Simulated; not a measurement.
# Si2Ni2Ga2, PBE: a self-consistent calculation at fixed positions

Program: an electronic-structure code (development build), plane waves with its own PAW datasets. The cell is a known structure type with other elements put in, at an estimated volume. It was generated, and needn't be a real material.

## Input

Lengths are in Å, energies in eV and positions fractional. Keys for the starting density, mixing and convergence are left out.

```yaml
crystal:
  lattice:
    - [1.933352, 3.348659, 0.0]
    - [-1.933352, 3.348659, 0.0]
    - [0.0, 0.0, 6.591185]
  atoms:
    - { symbol: Si, position: [0.3333, 0.3334, 0.75] }
    - { symbol: Si, position: [0.6666, 0.6667, 0.25] }
    - { symbol: Ni, position: [0.3333, 0.3334, 0.25] }
    - { symbol: Ni, position: [0.6666, 0.6667, 0.75] }
    - { symbol: Ga, position: [0.0, 0.0, 0.0] }
    - { symbol: Ga, position: [0.0, 0.0, 0.5] }
kpoints:
  mp_grid: { grid: [5, 5, 3], shift: [0.0, 0.0, 0.0] }
magnetization:
  spin_polarized: false
scf:
  occupations: { method: cold, width: 0.0329 }
  lower_state_search: "off"
hamiltonian:
  pseudopotentials: { kind: paw }
  xc: pbe
basis:
  ecutwfc: 420
```

## Result

- Free energy: -20517.1908 eV per cell, -3419.5318 eV per atom (its zero depends on the PAW datasets)
- Energy extrapolated to zero smearing: -20517.1903 eV per cell
- Valence electrons: 70
- k-points at the start of the run: 18
- Spin: not polarised

Electrons near each atom are the smooth valence density's integral over a sphere (radii in Å: Si 1.40, Ni 1.38, Ga 1.40). The spheres may overlap, only waves up to 11 Å⁻¹ are summed, and the values aren't ionic charges.

| Atom | Electrons |
|---|---|
| Si 1 | 3.65 |
| Si 2 | 3.65 |
| Ni 3 | 18.04 |
| Ni 4 | 18.04 |
| Ga 5 | 12.02 |
| Ga 6 | 12.02 |

Long-wave Fourier components of the smooth valence density, as its integral over the cell times exp(-iG·r), in electrons:

| h k l | d, Å | Re | Im |
|---|---|---|---|
| 0 1 0 | 3.349 | 3.45 | 0.00 |
| 1 0 0 | 3.349 | 3.45 | 0.00 |
| 1 1 0 | 3.349 | 3.46 | 0.00 |
| 0 0 2 | 3.296 | -12.2 | 0.00 |
| 0 1 1 | 2.986 | -21.8 | 0.01 |
| 0 1 -1 | 2.986 | 21.8 | -0.01 |
| 1 0 1 | 2.986 | -21.8 | -0.01 |
| 1 0 -1 | 2.986 | 21.8 | 0.01 |
| 1 1 1 | 2.986 | 21.8 | 0.00 |
| 1 1 -1 | 2.986 | -21.8 | 0.00 |
| 0 1 2 | 2.349 | 27.8 | 0.00 |
| 0 1 -2 | 2.349 | 27.8 | 0.00 |
| 1 0 2 | 2.349 | 27.8 | 0.00 |
| 1 0 -2 | 2.349 | 27.8 | 0.00 |

This state isn't known to be the ground state.
